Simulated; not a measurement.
# Y2Au4, a composed functional: a self-consistent calculation at fixed positions

Program: an electronic-structure code (development build), plane waves with its own PAW datasets. The cell is a known structure type with other elements put in, at an estimated volume. It was generated, and needn't be a real material.

## Input

Lengths are in Å, energies in eV and positions fractional. Keys for the starting density, mixing and convergence are left out.

```yaml
crystal:
  lattice:
    - [0.0, 3.930211, 3.930211]
    - [3.930211, 0.0, 3.930211]
    - [3.930211, 3.930211, 0.0]
  atoms:
    - { symbol: "Y", position: [0.0, 0.0, 0.0] }
    - { symbol: "Y", position: [0.25, 0.25, 0.25] }
    - { symbol: Au, position: [0.625, 0.625, 0.625] }
    - { symbol: Au, position: [0.125, 0.625, 0.625] }
    - { symbol: Au, position: [0.625, 0.625, 0.125] }
    - { symbol: Au, position: [0.625, 0.125, 0.625] }
kpoints:
  mp_grid: { grid: [4, 4, 4], shift: [0.0, 0.0, 0.0] }
magnetization:
  spin_polarized: false
scf:
  occupations: { method: fermi_dirac }
  lower_state_search: "off"
hamiltonian:
  pseudopotentials: { kind: paw }
  xc: { exchange: r2scan, correlation: pbe }
basis:
  ecutwfc: 500
```

## Result

- Free energy: -60368.5767 eV per cell, -10061.4294 eV per atom (its zero depends on the PAW datasets)
- Energy extrapolated to zero smearing: -60368.4902 eV per cell
- Valence electrons: 98
- k-points at the start of the run: 8
- Spin: not polarised

Electrons near each atom are the smooth valence density's integral over a sphere (radii in Å: Y 1.40, Au 1.40). The spheres may overlap, only waves up to 11 Å⁻¹ are summed, and the values aren't ionic charges.

| Atom | Electrons |
|---|---|
| Y 1 | 8.78 |
| Y 2 | 8.78 |
| Au 3 | 18.00 |
| Au 4 | 18.00 |
| Au 5 | 18.00 |
| Au 6 | 18.00 |

Long-wave Fourier components of the smooth valence density, as the integral over the cell of the density times exp(-iG·r), in electrons:

| h k l | d, Å | Re | Im |
|---|---|---|---|
| 0 0 1 | 4.538 | -14.1 | 14.1 |
| 0 1 0 | 4.538 | -14.1 | 14.1 |
| 1 0 0 | 4.538 | -14.1 | 14.1 |
| 1 1 1 | 4.538 | -14.1 | -14.1 |
| 0 1 -1 | 2.779 | 9.33 | 0.00 |
| 1 0 -1 | 2.779 | 9.33 | 0.00 |
| 1 1 2 | 2.779 | 9.33 | 0.00 |
| 1 2 1 | 2.779 | 9.33 | 0.00 |
| 1 -1 0 | 2.779 | 9.33 | 0.00 |
| 2 1 1 | 2.779 | 9.33 | 0.00 |
| 0 1 2 | 2.370 | 16.7 | 16.7 |
| 0 2 1 | 2.370 | 16.7 | 16.7 |
| 1 0 2 | 2.370 | 16.7 | 16.7 |
| 1 1 -1 | 2.370 | 16.7 | -16.7 |

This state isn't known to be the ground state.
